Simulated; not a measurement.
# Pt3In, BLYP: a self-consistent calculation at fixed positions

Program: an electronic-structure code (development build), plane waves with its own PAW datasets. The cell is a known structure type with other elements put in, at an estimated volume, with no exact symmetry. It was generated, and needn't be a real material.

## Input

Lengths are in Å, energies in eV and positions fractional. Keys for the starting density, mixing and convergence are left out.

```yaml
crystal:
  lattice:
    - [4.06955318, -0.00216736, 0.01847741]
    - [-0.00216736, 4.08989189, 0.0110701]
    - [0.01847741, 0.0110701, 4.02959355]
  atoms:
    - { symbol: Pt, position: [0.52287, 0.484729, 0.0404] }
    - { symbol: Pt, position: [0.993243, 0.494076, 0.460995] }
    - { symbol: Pt, position: [0.523758, 0.00616, 0.498178] }
    - { symbol: In, position: [0.934447, 0.948533, 0.023791] }
kpoints:
  mp_grid: { grid: [5, 5, 5], shift: [0.0, 0.0, 0.0] }
magnetization:
  spin_polarized: false
scf:
  occupations: { method: fermi_dirac }
  lower_state_search: "off"
hamiltonian:
  pseudopotentials: { kind: paw }
  xc: blyp
basis:
  ecutwfc: 420
```

## Result

- Free energy: -43260.8563 eV per cell, -10815.2141 eV per atom (its zero depends on the PAW datasets)
- Energy extrapolated to zero smearing: -43260.8093 eV per cell
- Valence electrons: 67
- k-points at the start of the run: 63
- Spin: not polarised

Electrons near each atom are the smooth valence density's integral over a sphere (radii in Å: Pt 1.40, In 1.40). The spheres may overlap, only waves up to 11 Å⁻¹ are summed, and the values aren't ionic charges.

| Atom | Electrons |
|---|---|
| Pt 1 | 17.13 |
| Pt 2 | 17.09 |
| Pt 3 | 17.08 |
| In 4 | 11.82 |

Long-wave Fourier components of the smooth valence density, as its integral over the cell times exp(-iG·r), in electrons:

| h k l | d, Å | Re | Im |
|---|---|---|---|
| 0 1 0 | 4.090 | -4.60 | 0.68 |
| 1 0 0 | 4.069 | -4.67 | 8.32 |
| 0 0 1 | 4.029 | -4.28 | -8.21 |
| 1 -1 0 | 2.886 | -3.47 | -0.73 |
| 1 1 0 | 2.883 | -4.88 | 5.54 |
| 0 1 1 | 2.878 | -3.59 | 6.10 |
| 1 0 1 | 2.876 | -2.29 | 1.53 |
| 0 1 -1 | 2.863 | -3.57 | -1.89 |
| 1 0 -1 | 2.850 | -4.13 | 3.16 |
| 1 1 1 | 2.356 | 28.7 | 1.98 |
| 1 -1 1 | 2.349 | 29.2 | -3.02 |
| 1 -1 -1 | 2.344 | 29.9 | -1.47 |
| 1 1 -1 | 2.333 | 27.6 | 3.16 |
| 0 2 0 | 2.045 | 23.6 | 4.17 |

This state isn't known to be the ground state.
